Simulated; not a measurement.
# Cl2N2In2, r2SCAN: a self-consistent calculation at fixed positions

Program: an electronic-structure code (development build), plane waves with its own PAW datasets. The cell is a known structure type with other elements put in, at an estimated volume. It was generated, and needn't be a real material.

## Input

Lengths are in Å, energies in eV and positions fractional. Keys for the starting density, mixing and convergence are left out.

```yaml
crystal:
  lattice:
    - [4.191876, 0.0, 0.0]
    - [0.0, 3.468918, 0.0]
    - [0.0, 0.0, 8.308155]
  atoms:
    - { symbol: Cl, position: [0.0, 0.0, 0.33] }
    - { symbol: Cl, position: [0.5, 0.5, 0.67] }
    - { symbol: "N", position: [0.0, 0.0, 0.95] }
    - { symbol: "N", position: [0.5, 0.5, 0.05] }
    - { symbol: In, position: [0.0, 0.5, 0.1] }
    - { symbol: In, position: [0.5, 0.0, 0.9] }
kpoints:
  mp_grid: { grid: [4, 5, 2], shift: [0.5, 0.5, 0.5] }
magnetization:
  spin_polarized: false
scf:
  occupations: { method: methfessel_paxton, width: 0.135 }
  lower_state_search: "off"
hamiltonian:
  pseudopotentials: { kind: paw }
  xc: r2scan
basis:
  ecutwfc: 500
```

## Result

- Free energy: -14159.7962 eV per cell, -2359.9660 eV per atom (its zero depends on the PAW datasets)
- Energy extrapolated to zero smearing: -14159.7948 eV per cell
- Valence electrons: 50
- k-points at the start of the run: 6
- Spin: not polarised

Electrons near each atom are the smooth valence density's integral over a sphere (radii in Å: Cl 1.28, N 1.02, In 1.40). The spheres may overlap, only waves up to 11 Å⁻¹ are summed, and the values aren't ionic charges.

| Atom | Electrons |
|---|---|
| Cl 1 | 6.20 |
| Cl 2 | 6.20 |
| N 3 | 4.83 |
| N 4 | 4.83 |
| In 5 | 11.77 |
| In 6 | 11.77 |

Long-wave Fourier components of the smooth valence density, as its integral over the cell times exp(-iG·r), in electrons:

| h k l | d, Å | Re | Im |
|---|---|---|---|
| 0 0 1 | 8.308 | 21.9 | 0.00 |
| 0 0 2 | 4.154 | 7.19 | 0.00 |
| 1 0 1 | 3.743 | 0.00 | -15.7 |
| 1 0 -1 | 3.743 | 0.00 | 15.7 |
| 0 1 1 | 3.201 | 0.00 | 4.72 |
| 0 1 -1 | 3.201 | 0.00 | -4.72 |
| 1 0 2 | 2.951 | 0.00 | -4.54 |
| 1 0 -2 | 2.951 | 0.00 | 4.54 |
| 0 0 3 | 2.769 | 5.66 | 0.00 |
| 1 1 0 | 2.672 | -1.49 | 0.00 |
| 1 -1 0 | 2.672 | -1.49 | 0.00 |
| 0 1 2 | 2.663 | 0.00 | 21.3 |
| 0 1 -2 | 2.663 | 0.00 | -21.3 |
| 1 1 1 | 2.544 | -7.32 | 0.00 |

This state isn't known to be the ground state.
